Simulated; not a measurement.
# Cl2Co, r2SCAN: a self-consistent calculation at fixed positions

Program: an electronic-structure code (development build), plane waves with its own PAW datasets. The cell is a known structure type with other elements put in, at an estimated volume. It was generated, and needn't be a real material.

## Input

Lengths are in Å, energies in eV and positions fractional. Keys for the starting density, mixing and convergence are left out.

```yaml
crystal:
  lattice:
    - [1.77583794, 3.07584087, 0.0]
    - [-1.77583794, 3.07584087, 0.0]
    - [0.0, -2.05055686, 5.79266988]
  atoms:
    - { symbol: Cl, position: [0.273, 0.273, 0.819] }
    - { symbol: Cl, position: [0.727, 0.727, 0.181] }
    - { symbol: Co, position: [0.0, 0.0, 0.0] }
kpoints:
  mp_grid: { grid: [6, 6, 3], shift: [0.5, 0.5, 0.0] }
magnetization:
  spin_polarized: false
scf:
  occupations: { method: fermi_dirac, width: 0.0351 }
  lower_state_search: "off"
hamiltonian:
  pseudopotentials: { kind: paw }
  xc: r2scan
basis:
  ecutwfc: 500
```

## Result

- Free energy: -7299.9763 eV per cell, -2433.3254 eV per atom (its zero depends on the PAW datasets)
- Energy extrapolated to zero smearing: -7299.9622 eV per cell
- Valence electrons: 31
- k-points at the start of the run: 33
- Spin: not polarised

Electrons near each atom are the smooth valence density's integral over a sphere (radii in Å: Cl 1.28, Co 1.39). The spheres may overlap, only waves up to 11 Å⁻¹ are summed, and the values aren't ionic charges.

| Atom | Electrons |
|---|---|
| Cl 1 | 6.34 |
| Cl 2 | 6.34 |
| Co 3 | 16.85 |

Long-wave Fourier components of the smooth valence density, as its integral over the cell times exp(-iG·r), in electrons:

| h k l | d, Å | Re | Im |
|---|---|---|---|
| 0 0 1 | 5.793 | 20.2 | 0.00 |
| 0 1 0 | 3.029 | 11.6 | 0.00 |
| 1 0 0 | 3.029 | 11.6 | 0.00 |
| 1 1 -1 | 3.029 | 11.6 | 0.00 |
| 0 1 -1 | 2.900 | 5.98 | 0.00 |
| 1 1 0 | 2.900 | 5.98 | 0.00 |
| 1 0 -1 | 2.900 | 5.98 | 0.00 |
| 0 0 2 | 2.896 | 8.18 | 0.00 |
| 0 1 1 | 2.510 | 15.7 | 0.00 |
| 1 0 1 | 2.510 | 15.7 | 0.00 |
| 1 1 -2 | 2.510 | 15.6 | 0.00 |
| 0 1 -2 | 2.303 | 7.89 | 0.00 |
| 1 0 -2 | 2.303 | 7.89 | 0.00 |
| 1 1 1 | 2.303 | 7.89 | 0.00 |

This state isn't known to be the ground state.
